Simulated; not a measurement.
# Pt3Ce3Mg3, a composed functional: a self-consistent calculation at fixed positions

Program: an electronic-structure code (development build), plane waves with its own PAW datasets. The cell is strained, with displaced atoms. It was generated, and needn't be a real material.

## Input

Lengths are in Å, energies in eV and positions fractional. Keys for the starting density, mixing and convergence are left out.

```yaml
crystal:
  lattice:
    - [7.550571, -0.016309, -0.006062]
    - [-3.789409, 6.532613, 0.000329]
    - [-0.003323, -0.00171, 4.167411]
  atoms:
    - { symbol: Pt, position: [0.99098, 0.016499, 0.978565] }
    - { symbol: Ce, position: [0.43021, 0.013721, 0.049655] }
    - { symbol: Ce, position: [0.583524, 0.540148, 0.973518] }
    - { symbol: Ce, position: [0.986862, 0.417855, 0.996878] }
    - { symbol: Mg, position: [0.765462, 0.995278, 0.585165] }
    - { symbol: Mg, position: [0.283645, 0.278342, 0.544916] }
    - { symbol: Mg, position: [0.014163, 0.787309, 0.556935] }
    - { symbol: Pt, position: [0.678132, 0.292628, 0.491971] }
    - { symbol: Pt, position: [0.331984, 0.669328, 0.512311] }
kpoints:
  mp_grid: { grid: [3, 3, 4], shift: [0.5, 0.5, 0.0] }
magnetization:
  spin_polarized: false
scf:
  occupations: { method: cold, width: 0.1181 }
  lower_state_search: standard
hamiltonian:
  pseudopotentials: { kind: paw }
  xc: { exchange: r2scan, correlation: pbesol }
basis:
  ecutwfc: 500
```

## Result

- Free energy: -63241.1622 eV per cell, -7026.7958 eV per atom (its zero depends on the PAW datasets)
- Energy extrapolated to zero smearing: -63241.1588 eV per cell
- Valence electrons: 120
- k-points at the start of the run: 19
- Spin: not polarised

Electrons near each atom are the smooth valence density's integral over a sphere (radii in Å: Pt 1.40, Ce 1.40, Mg 1.40). The spheres may overlap, only waves up to 11 Å⁻¹ are summed, and the values aren't ionic charges.

| Atom | Electrons |
|---|---|
| Pt 1 | 17.09 |
| Ce 2 | 9.36 |
| Ce 3 | 9.32 |
| Ce 4 | 9.34 |
| Mg 5 | 9.32 |
| Mg 6 | 9.10 |
| Mg 7 | 9.05 |
| Pt 8 | 17.19 |
| Pt 9 | 17.00 |

Long-wave Fourier components of the smooth valence density, as its integral over the cell times exp(-iG·r), in electrons:

| h k l | d, Å | Re | Im |
|---|---|---|---|
| 1 -1 0 | 6.548 | -0.78 | 2.12 |
| 0 1 0 | 6.524 | 5.55 | -6.13 |
| 1 0 0 | 6.523 | 1.80 | 2.27 |
| 0 0 1 | 4.167 | -15.7 | 10.7 |
| 1 -2 0 | 3.776 | 21.6 | 0.79 |
| 2 -1 0 | 3.775 | 22.0 | -3.68 |
| 1 1 0 | 3.762 | 28.1 | 9.89 |
| 1 -1 -1 | 3.517 | 17.8 | -8.53 |
| 1 0 -1 | 3.515 | 15.1 | -2.42 |
| 1 -1 1 | 3.514 | 11.1 | 5.54 |
| 0 1 -1 | 3.513 | 12.0 | -4.78 |
| 0 1 1 | 3.511 | 7.53 | 0.82 |
| 1 0 1 | 3.509 | 12.2 | 7.60 |
| 2 -2 0 | 3.274 | 11.0 | 2.02 |

This state isn't known to be the ground state.
